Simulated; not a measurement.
# Pb2Ti2O6, PBE +U: a self-consistent calculation at fixed positions

Program: an electronic-structure code (development build), plane waves with its own PAW datasets. The cell matches entry 2107528 of the Crystallography Open Database, at 1.010 times its volume per atom.

## Input

Lengths are in Å, energies in eV and positions fractional. Keys for the starting density, mixing and convergence are left out.

```yaml
crystal:
  lattice:
    - [3.96275573, 3.96275573, 0.0]
    - [0.0, 3.96275573, 4.02876321]
    - [3.96275573, 0.0, 4.02876321]
  atoms:
    - { symbol: Pb, position: [0.0, 0.0, 0.0] }
    - { symbol: Pb, position: [0.5, 0.5, 0.5] }
    - { symbol: Ti, position: [0.2385, 0.2615, 0.2615] }
    - { symbol: Ti, position: [0.7385, 0.7615, 0.7615] }
    - { symbol: O, position: [0.4695, 0.0305, 0.0305] }
    - { symbol: O, position: [0.9695, 0.5305, 0.5305] }
    - { symbol: O, position: [0.4685, 0.5315, 0.0315] }
    - { symbol: O, position: [0.9685, 0.0315, 0.5315] }
    - { symbol: O, position: [0.4685, 0.0315, 0.5315] }
    - { symbol: O, position: [0.9685, 0.5315, 0.0315] }
kpoints:
  mp_grid: { grid: [4, 4, 4], shift: [0.0, 0.5, 0.5] }
magnetization:
  spin_polarized: true
scf:
  occupations: { method: fermi_dirac, width: 0.0494 }
hamiltonian:
  pseudopotentials: { kind: paw }
  xc: pbe
  hubbard: { projectors: atomic, sites: [{ species: Ti, l: d, u_eff: 5.7 }] }
basis:
  ecutwfc: 420
```

## Result

- Free energy: -32211.9624 eV per cell, -3221.1962 eV per atom (its zero depends on the PAW datasets)
- Energy extrapolated to zero smearing: -32211.9624 eV per cell
- Valence electrons: 88
- k-points at the start of the run: 11
- Spin: collinear, with every site's spin moment under 0.01 μB

Electrons near each atom are the smooth valence density's integral over a sphere (radii in Å: Pb 1.40, Ti 1.40, O 0.95). The spheres may overlap, only waves up to 11 Å⁻¹ are summed, and the values aren't ionic charges.

| Atom | Electrons |
|---|---|
| Pb 1 | 11.79 |
| Pb 2 | 11.79 |
| Ti 3 | 11.72 |
| Ti 4 | 11.72 |
| O 5 | 5.70 |
| O 6 | 5.70 |
| O 7 | 5.70 |
| O 8 | 5.70 |
| O 9 | 5.70 |
| O 10 | 5.70 |

Long-wave Fourier components of the smooth valence density, as its integral over the cell times exp(-iG·r), in electrons:

| h k l | d, Å | Re | Im |
|---|---|---|---|
| 0 1 1 | 4.029 | -7.59 | 6.51 |
| 1 0 1 | 3.963 | -8.59 | 0.00 |
| 1 1 0 | 3.963 | -8.59 | 0.00 |
| 1 0 -1 | 2.825 | 19.3 | -1.31 |
| 1 1 2 | 2.825 | 19.3 | 1.31 |
| 1 2 1 | 2.825 | 19.3 | 1.31 |
| 1 -1 0 | 2.825 | 19.3 | -1.31 |
| 2 1 1 | 2.802 | 18.6 | 0.00 |
| 0 1 -1 | 2.802 | 18.6 | 0.00 |
| 2 0 0 | 2.300 | 19.7 | 6.74 |
| 2 2 2 | 2.300 | 19.7 | -6.74 |
| 0 0 2 | 2.300 | 19.7 | -6.74 |
| 0 2 0 | 2.300 | 19.7 | -6.74 |
| 0 2 2 | 2.014 | 30.9 | -15.8 |

This state isn't known to be the ground state.
